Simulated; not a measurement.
# Tl2B2O8, PBE with spin-orbit coupling: a self-consistent calculation at fixed positions

Program: an electronic-structure code (development build), plane waves with its own PAW datasets. The cell is a known structure type with other elements put in, then strained and with its atoms displaced. It was generated, and needn't be a real material.

## Input

Lengths are in Å, energies in eV and positions fractional. Keys for the starting density, mixing and convergence are left out.

```yaml
crystal:
  lattice:
    - [0.177952, 4.465664, 0.08942]
    - [4.889536, 0.198868, 0.062173]
    - [-1.400156, 2.068612, -5.319467]
  atoms:
    - { symbol: Tl, position: [0.759043, 0.747902, 0.501771] }
    - { symbol: Tl, position: [0.236941, 0.248568, 0.50509] }
    - { symbol: B, position: [0.005731, 0.999391, 0.001486] }
    - { symbol: B, position: [0.495443, 0.508528, 0.001239] }
    - { symbol: O, position: [0.000468, 0.968633, 0.692133] }
    - { symbol: O, position: [0.176189, 0.530619, 0.308523] }
    - { symbol: O, position: [0.996299, 0.036857, 0.311115] }
    - { symbol: O, position: [0.81149, 0.467087, 0.693663] }
    - { symbol: O, position: [0.35054, 0.17639, 0.877275] }
    - { symbol: O, position: [0.726949, 0.320799, 0.124519] }
    - { symbol: O, position: [0.64369, 0.826403, 0.12802] }
    - { symbol: O, position: [0.276033, 0.677021, 0.877435] }
kpoints:
  mp_grid: { grid: [4, 4, 4], shift: [0.0, 0.5, 0.0] }
magnetization:
  noncollinear: true
  spin_orbit: true
scf:
  occupations: { method: fermi_dirac }
hamiltonian:
  pseudopotentials: { kind: paw_fr }
  xc: pbe
basis:
  ecutwfc: 420
```

## Result

- Free energy: -27789.1784 eV per cell, -2315.7649 eV per atom (its zero depends on the PAW datasets)
- Energy extrapolated to zero smearing: -27788.9956 eV per cell
- Valence electrons: 80
- k-points at the start of the run: 32
- Spin: spinor wavefunctions, with every site's spin moment under 0.01 μB

Electrons near each atom are the smooth valence density's integral over a sphere (radii in Å: Tl 1.40, B 1.15, O 0.95). The spheres may overlap, only waves up to 11 Å⁻¹ are summed, and the values aren't ionic charges.

| Atom | Electrons |
|---|---|
| Tl 1 | 11.84 |
| Tl 2 | 11.81 |
| B 3 | 2.80 |
| B 4 | 2.82 |
| O 5 | 5.67 |
| O 6 | 5.71 |
| O 7 | 5.66 |
| O 8 | 5.72 |
| O 9 | 5.46 |
| O 10 | 5.51 |
| O 11 | 5.46 |
| O 12 | 5.57 |

Long-wave Fourier components of the smooth valence density, as its integral over the cell times exp(-iG·r), in electrons:

| h k l | d, Å | Re | Im |
|---|---|---|---|
| 0 0 1 | 5.342 | -8.54 | 0.30 |
| 0 1 0 | 4.687 | 0.11 | -0.22 |
| 1 0 0 | 4.167 | 7.99 | 0.07 |
| 0 1 -1 | 4.137 | -0.05 | 0.16 |
| 1 0 1 | 4.055 | -7.49 | -0.51 |
| 1 1 0 | 3.417 | -5.76 | -0.71 |
| 1 -1 1 | 3.136 | -4.83 | 0.80 |
| 0 1 1 | 3.120 | 0.05 | -0.01 |
| 1 1 1 | 3.001 | 16.6 | 0.39 |
| 1 -1 0 | 2.880 | 14.9 | 0.35 |
| 1 0 -1 | 2.835 | -13.3 | -0.17 |
| 1 1 -1 | 2.770 | 8.63 | 0.05 |
| 1 0 2 | 2.730 | 11.5 | -0.24 |
| 0 0 2 | 2.671 | 1.69 | -0.32 |

A later search on this cell and these settings reached a state 19 meV per atom lower, so the state above isn't the ground state.
